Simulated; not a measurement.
# TiGe2La2, r2SCAN: a self-consistent calculation at fixed positions

Program: an electronic-structure code (development build), plane waves with its own PAW datasets. The cell is a crystal's, with a point defect. It was generated, and needn't be a real material.

## Input

Lengths are in Å, energies in eV and positions fractional. Keys for the starting density, mixing and convergence are left out.

```yaml
crystal:
  lattice:
    - [4.293685, -0.033295, -0.025294]
    - [-0.033295, 4.239171, 0.01415]
    - [-0.047691, 0.02668, 7.958545]
  atoms:
    - { symbol: Ti, position: [0.716995, 0.231889, 0.01224] }
    - { symbol: Ge, position: [0.309473, 0.207267, 0.25371] }
    - { symbol: Ge, position: [0.7664, 0.724044, 0.727203] }
    - { symbol: La, position: [0.227803, 0.250431, 0.652249] }
    - { symbol: La, position: [0.721295, 0.758512, 0.339381] }
kpoints:
  mp_grid: { grid: [4, 4, 3], shift: [0.0, 0.5, 0.5] }
magnetization:
  spin_polarized: false
scf:
  occupations: { method: fermi_dirac }
  lower_state_search: "off"
hamiltonian:
  pseudopotentials: { kind: paw }
  xc: r2scan
basis:
  ecutwfc: 500
```

## Result

- Free energy: -23640.4731 eV per cell, -4728.0946 eV per atom (its zero depends on the PAW datasets)
- Energy extrapolated to zero smearing: -23640.3525 eV per cell
- Valence electrons: 62
- k-points at the start of the run: 24
- Spin: not polarised

Electrons near each atom are the smooth valence density's integral over a sphere (radii in Å: Ti 1.40, Ge 1.40, La 1.40). The spheres may overlap, only waves up to 11 Å⁻¹ are summed, and the values aren't ionic charges.

| Atom | Electrons |
|---|---|
| Ti 1 | 10.50 |
| Ge 2 | 13.15 |
| Ge 3 | 13.03 |
| La 4 | 8.23 |
| La 5 | 8.31 |

Long-wave Fourier components of the smooth valence density, as its integral over the cell times exp(-iG·r), in electrons:

| h k l | d, Å | Re | Im |
|---|---|---|---|
| 0 0 1 | 7.958 | -1.54 | -1.25 |
| 1 0 0 | 4.293 | -5.23 | 9.52 |
| 0 1 0 | 4.239 | 2.54 | -8.59 |
| 0 0 2 | 3.979 | -18.1 | -4.28 |
| 1 0 -1 | 3.797 | 9.60 | 0.31 |
| 1 0 1 | 3.760 | -13.1 | 13.9 |
| 0 1 1 | 3.751 | -11.8 | -14.4 |
| 0 1 -1 | 3.731 | 13.8 | -4.28 |
| 1 -1 0 | 3.040 | 17.8 | -7.72 |
| 1 1 0 | 2.993 | -20.2 | 1.74 |
| 1 0 -2 | 2.936 | 4.07 | 7.46 |
| 0 1 2 | 2.911 | -5.36 | -6.34 |
| 1 0 2 | 2.901 | -1.49 | 4.80 |
| 0 1 -2 | 2.892 | 4.55 | -7.56 |

This state isn't known to be the ground state.
